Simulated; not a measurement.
# Ga5CoMn, r2SCAN0: a self-consistent calculation at fixed positions

Program: an electronic-structure code (development build), plane waves with its own PAW datasets. The cell is a known structure type with other elements put in, then strained and with its atoms displaced. It was generated, and needn't be a real material.

## Input

Lengths are in Å, energies in eV and positions fractional. Keys for the starting density, mixing and convergence are left out.

```yaml
crystal:
  lattice:
    - [4.038126, 0.003248, -0.00906]
    - [0.003248, 4.135631, 0.08162]
    - [-0.014766, 0.13303, 6.609136]
  atoms:
    - { symbol: Ga, position: [0.005501, 0.510241, 0.291467] }
    - { symbol: Ga, position: [0.507983, 0.995209, 0.305012] }
    - { symbol: Ga, position: [0.005373, 0.49656, 0.690394] }
    - { symbol: Ga, position: [0.506733, 0.01243, 0.691315] }
    - { symbol: Co, position: [0.975347, 0.998459, 0.502901] }
    - { symbol: Ga, position: [0.497976, 0.516498, 0.00101] }
    - { symbol: Mn, position: [0.993266, 0.002217, 0.003327] }
kpoints:
  mp_grid: { grid: [3, 3, 2], shift: [0, 0, 0] }
magnetization:
  spin_polarized: false
scf:
  occupations: { method: cold, width: 0.0462 }
hamiltonian:
  pseudopotentials: { kind: paw }
  xc: r2scan0
basis:
  ecutwfc: 500
```

## Result

The hybrid ran on the mesh above. Its free energy and density were then corrected to a 5×4×3 mesh, by adding the change that an r2SCAN run showed between the two meshes.

- Free energy: -27973.2774 eV per cell, -3996.1825 eV per atom (its zero depends on the PAW datasets)
- Valence electrons: 97
- k-points at the start of the run: 10
- Spin: not polarised

Electrons near each atom are the smooth valence density's integral over a sphere (radii in Å: Ga 1.40, Co 1.39, Mn 1.40). The spheres may overlap, only waves up to 11 Å⁻¹ are summed, and the values aren't ionic charges.

| Atom | Electrons |
|---|---|
| Ga 1 | 12.06 |
| Ga 2 | 12.09 |
| Ga 3 | 12.04 |
| Ga 4 | 12.11 |
| Co 5 | 17.25 |
| Ga 6 | 11.99 |
| Mn 7 | 14.12 |

Long-wave Fourier components of the smooth valence density, as its integral over the cell times exp(-iG·r), in electrons:

| h k l | d, Å | Re | Im |
|---|---|---|---|
| 0 0 1 | 6.605 | -5.98 | -0.59 |
| 0 1 0 | 4.133 | 16.2 | 1.02 |
| 1 0 0 | 4.038 | 15.9 | 2.89 |
| 0 1 1 | 3.568 | -11.2 | 1.14 |
| 1 0 -1 | 3.452 | -11.3 | -1.68 |
| 0 1 -1 | 3.443 | -14.6 | 0.50 |
| 1 0 1 | 3.438 | -11.2 | -2.08 |
| 0 0 2 | 3.303 | 4.38 | -3.17 |
| 1 1 0 | 2.891 | -4.14 | 3.81 |
| 1 -1 0 | 2.886 | -4.20 | 4.06 |
| 1 -1 -1 | 2.675 | 17.3 | -0.77 |
| 1 1 1 | 2.673 | 17.4 | -2.80 |
| 0 1 2 | 2.632 | 12.7 | 1.34 |
| 1 1 -1 | 2.625 | 17.4 | -3.46 |

This state isn't known to be the ground state.
